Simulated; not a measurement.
# Pt4Hg2Se6, a composed functional: a self-consistent calculation at fixed positions

Program: an electronic-structure code (development build), plane waves with its own PAW datasets. The cell is strained, with displaced atoms. It was generated, and needn't be a real material.

## Input

Lengths are in Å, energies in eV and positions fractional. Keys for the starting density, mixing and convergence are left out.

```yaml
crystal:
  lattice:
    - [7.519718, -0.013794, 0.104208]
    - [-0.013794, 7.568781, 0.039949]
    - [0.075103, 0.028792, 5.455797]
  atoms:
    - { symbol: Pt, position: [0.018082, 0.994298, 0.030658] }
    - { symbol: Pt, position: [0.53495, 0.011635, 0.030676] }
    - { symbol: Pt, position: [0.991478, 0.496656, 0.961176] }
    - { symbol: Pt, position: [0.482529, 0.534462, 0.004931] }
    - { symbol: Hg, position: [0.312604, 0.674771, 0.398376] }
    - { symbol: Hg, position: [0.647517, 0.326189, 0.685994] }
    - { symbol: Se, position: [0.801725, 0.188074, 0.288079] }
    - { symbol: Se, position: [0.804167, 0.639201, 0.271304] }
    - { symbol: Se, position: [0.36353, 0.183085, 0.262972] }
    - { symbol: Se, position: [0.169044, 0.838038, 0.727323] }
    - { symbol: Se, position: [0.618224, 0.846689, 0.731618] }
    - { symbol: Se, position: [0.198645, 0.358653, 0.808082] }
kpoints:
  mp_grid: { grid: [3, 3, 4], shift: [0.5, 0.0, 0.5] }
magnetization:
  spin_polarized: false
scf:
  occupations: { method: fermi_dirac }
  lower_state_search: "off"
hamiltonian:
  pseudopotentials: { kind: paw }
  xc: { exchange: b88, correlation: none }
basis:
  ecutwfc: 420
```

## Result

- Free energy: -109778.8548 eV per cell, -9148.2379 eV per atom (its zero depends on the PAW datasets)
- Energy extrapolated to zero smearing: -109778.6844 eV per cell
- Valence electrons: 208
- k-points at the start of the run: 18
- Spin: not polarised

Electrons near each atom are the smooth valence density's integral over a sphere (radii in Å: Pt 1.40, Hg 1.40, Se 1.40). The spheres may overlap, only waves up to 11 Å⁻¹ are summed, and the values aren't ionic charges.

| Atom | Electrons |
|---|---|
| Pt 1 | 16.76 |
| Pt 2 | 17.24 |
| Pt 3 | 17.20 |
| Pt 4 | 16.71 |
| Hg 5 | 18.59 |
| Hg 6 | 18.53 |
| Se 7 | 14.83 |
| Se 8 | 14.84 |
| Se 9 | 15.06 |
| Se 10 | 15.08 |
| Se 11 | 15.18 |
| Se 12 | 15.46 |

Long-wave Fourier components of the smooth valence density, as the integral over the cell of the density times exp(-iG·r), in electrons:

| h k l | d, Å | Re | Im |
|---|---|---|---|
| 0 1 0 | 7.568 | -7.40 | 0.08 |
| 1 0 0 | 7.518 | -16.6 | -1.60 |
| 0 0 1 | 5.454 | 34.7 | 2.28 |
| 1 -1 0 | 5.344 | -14.0 | -0.20 |
| 1 1 0 | 5.323 | 9.07 | 5.83 |
| 1 0 1 | 4.474 | 17.5 | -0.84 |
| 0 1 1 | 4.447 | -1.01 | -13.6 |
| 0 1 -1 | 4.403 | 8.02 | -1.54 |
| 1 0 -1 | 4.358 | 0.96 | 0.33 |
| 1 1 1 | 3.862 | -23.1 | 2.28 |
| 1 -1 1 | 3.841 | 7.83 | -0.05 |
| 1 -1 -1 | 3.794 | 19.5 | 8.42 |
| 0 2 0 | 3.784 | 1.93 | -1.07 |
| 1 1 -1 | 3.759 | -19.6 | -1.21 |

This state isn't known to be the ground state.
